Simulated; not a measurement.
# Gd4Sn2S10, a composed functional: a self-consistent calculation at fixed positions

Program: an electronic-structure code (development build), plane waves with its own PAW datasets. The cell matches entry 2104055 of the Crystallography Open Database, at 0.974 times its volume per atom.

## Input

Lengths are in Å, energies in eV and positions fractional. Keys for the starting density, mixing and convergence are left out.

```yaml
crystal:
  lattice:
    - [7.666257, 0.0, 0.0]
    - [0.0, 11.192557, 0.0]
    - [0.0, 0.0, 3.788715]
  atoms:
    - { symbol: Gd, position: [0.46231, 0.17255, 0.5] }
    - { symbol: Gd, position: [0.53769, 0.82745, 0.5] }
    - { symbol: Gd, position: [0.96231, 0.32745, 0.5] }
    - { symbol: Gd, position: [0.03769, 0.67255, 0.5] }
    - { symbol: Sn, position: [0.0, 0.0, 0.0] }
    - { symbol: Sn, position: [0.5, 0.5, 0.0] }
    - { symbol: S, position: [0.827, 0.09066, 0.5] }
    - { symbol: S, position: [0.173, 0.90934, 0.5] }
    - { symbol: S, position: [0.327, 0.40934, 0.5] }
    - { symbol: S, position: [0.673, 0.59066, 0.5] }
    - { symbol: S, position: [0.1701, 0.19536, 0.0] }
    - { symbol: S, position: [0.8299, 0.80464, 0.0] }
    - { symbol: S, position: [0.6701, 0.30464, 0.0] }
    - { symbol: S, position: [0.3299, 0.69536, 0.0] }
    - { symbol: S, position: [0.5, 0.0, 0.0] }
    - { symbol: S, position: [0.0, 0.5, 0.0] }
kpoints:
  mp_grid: { grid: [3, 2, 5], shift: [0.5, 0.5, 0.0] }
magnetization:
  spin_polarized: false
scf:
  occupations: { method: fermi_dirac }
  lower_state_search: standard
hamiltonian:
  pseudopotentials: { kind: paw }
  xc: { exchange: r2scan, correlation: pbesol }
basis:
  ecutwfc: 500
```

## Result

- Free energy: -58605.8288 eV per cell, -3662.8643 eV per atom (its zero depends on the PAW datasets)
- Energy extrapolated to zero smearing: -58605.5269 eV per cell
- Valence electrons: 160
- k-points at the start of the run: 15 (the crystal's symmetry wasn't imposed)
- Spin: not polarised

Electrons near each atom are the smooth valence density's integral over a sphere (radii in Å: Gd 1.40, Sn 1.40, S 1.32). The spheres may overlap, only waves up to 11 Å⁻¹ are summed, and the values aren't ionic charges.

| Atom | Electrons |
|---|---|
| Gd 1 | 15.76 |
| Gd 2 | 15.76 |
| Gd 3 | 15.76 |
| Gd 4 | 15.76 |
| Sn 5 | 12.24 |
| Sn 6 | 12.24 |
| S 7 | 5.46 |
| S 8 | 5.46 |
| S 9 | 5.46 |
| S 10 | 5.46 |
| S 11 | 5.45 |
| S 12 | 5.45 |
| S 13 | 5.45 |
| S 14 | 5.45 |
| S 15 | 5.47 |
| S 16 | 5.47 |

Long-wave Fourier components of the smooth valence density, as its integral over the cell times exp(-iG·r), in electrons:

| h k l | d, Å | Re | Im |
|---|---|---|---|
| 1 1 0 | 6.325 | -3.12 | 0.00 |
| 1 -1 0 | 6.325 | -3.12 | 0.00 |
| 0 2 0 | 5.596 | -7.65 | 0.00 |
| 1 2 0 | 4.520 | -6.42 | 0.00 |
| 1 -2 0 | 4.520 | 6.41 | 0.00 |
| 2 0 0 | 3.833 | 54.9 | 0.00 |
| 0 0 1 | 3.789 | -23.1 | 0.00 |
| 2 1 0 | 3.626 | 14.4 | 0.00 |
| 2 -1 0 | 3.626 | -14.4 | 0.00 |
| 0 1 1 | 3.589 | -0.06 | 0.00 |
| 0 1 -1 | 3.589 | 0.06 | 0.00 |
| 1 3 0 | 3.355 | 49.2 | 0.00 |
| 1 -3 0 | 3.355 | 49.2 | 0.00 |
| 1 1 1 | 3.250 | 28.5 | 0.00 |

This state isn't known to be the ground state.
